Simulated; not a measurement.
# Na5SCoO2, BLYP: a self-consistent calculation at fixed positions

Program: an electronic-structure code (development build), plane waves with its own PAW datasets. The cell is strained, with displaced atoms. It was generated, and needn't be a real material.

## Input

Lengths are in Å, energies in eV and positions fractional. Keys for the starting density, mixing and convergence are left out.

```yaml
crystal:
  lattice:
    - [4.667543, -0.040642, -0.001038]
    - [-0.040642, 4.465823, 0.056029]
    - [-0.001819, 0.098167, 8.101582]
  atoms:
    - { symbol: Na, position: [0.989036, 0.007003, 0.502505] }
    - { symbol: S, position: [0.502508, 0.483085, 0.496312] }
    - { symbol: Na, position: [0.000524, 0.4967, 0.248724] }
    - { symbol: Na, position: [0.50831, 0.017794, 0.252431] }
    - { symbol: Na, position: [0.989617, 0.49612, 0.748333] }
    - { symbol: Na, position: [0.484208, 0.005034, 0.749517] }
    - { symbol: Co, position: [0.008601, 0.017864, 0.002926] }
    - { symbol: O, position: [0.982606, 0.014089, 0.217713] }
    - { symbol: O, position: [0.981224, 0.997871, 0.76963] }
kpoints:
  mp_grid: { grid: [4, 4, 3], shift: [0.5, 0.0, 0.5] }
magnetization:
  spin_polarized: false
scf:
  occupations: { method: fermi_dirac }
  lower_state_search: "off"
hamiltonian:
  pseudopotentials: { kind: paw }
  xc: blyp
basis:
  ecutwfc: 420
```

## Result

- Free energy: -14631.6643 eV per cell, -1625.7405 eV per atom (its zero depends on the PAW datasets)
- Energy extrapolated to zero smearing: -14631.5009 eV per cell
- Valence electrons: 80
- k-points at the start of the run: 24
- Spin: not polarised

Electrons near each atom are the smooth valence density's integral over a sphere (radii in Å: Na 1.40, S 1.32, Co 1.39, O 0.95). The spheres may overlap, only waves up to 11 Å⁻¹ are summed, and the values aren't ionic charges.

| Atom | Electrons |
|---|---|
| Na 1 | 8.41 |
| S 2 | 5.26 |
| Na 3 | 8.42 |
| Na 4 | 8.38 |
| Na 5 | 8.42 |
| Na 6 | 8.36 |
| Co 7 | 17.10 |
| O 8 | 5.70 |
| O 9 | 5.65 |

Long-wave Fourier components of the smooth valence density, as its integral over the cell times exp(-iG·r), in electrons:

| h k l | d, Å | Re | Im |
|---|---|---|---|
| 0 0 1 | 8.100 | 3.92 | -0.19 |
| 1 0 0 | 4.667 | 28.9 | 1.16 |
| 0 1 0 | 4.464 | 28.6 | -4.30 |
| 0 0 2 | 4.050 | -13.8 | -1.46 |
| 1 0 -1 | 4.044 | 12.2 | -1.24 |
| 1 0 1 | 4.044 | 13.3 | -1.12 |
| 0 1 1 | 3.951 | 11.1 | -0.79 |
| 0 1 -1 | 3.870 | 13.2 | -1.02 |
| 1 -1 0 | 3.255 | 4.87 | 1.17 |
| 1 1 0 | 3.198 | 4.72 | -1.05 |
| 1 0 -2 | 3.059 | 7.78 | 0.62 |
| 1 0 2 | 3.059 | 7.87 | -3.22 |
| 1 -1 -1 | 3.039 | 3.41 | 0.57 |
| 0 1 2 | 3.037 | 7.64 | -1.53 |

This state isn't known to be the ground state.
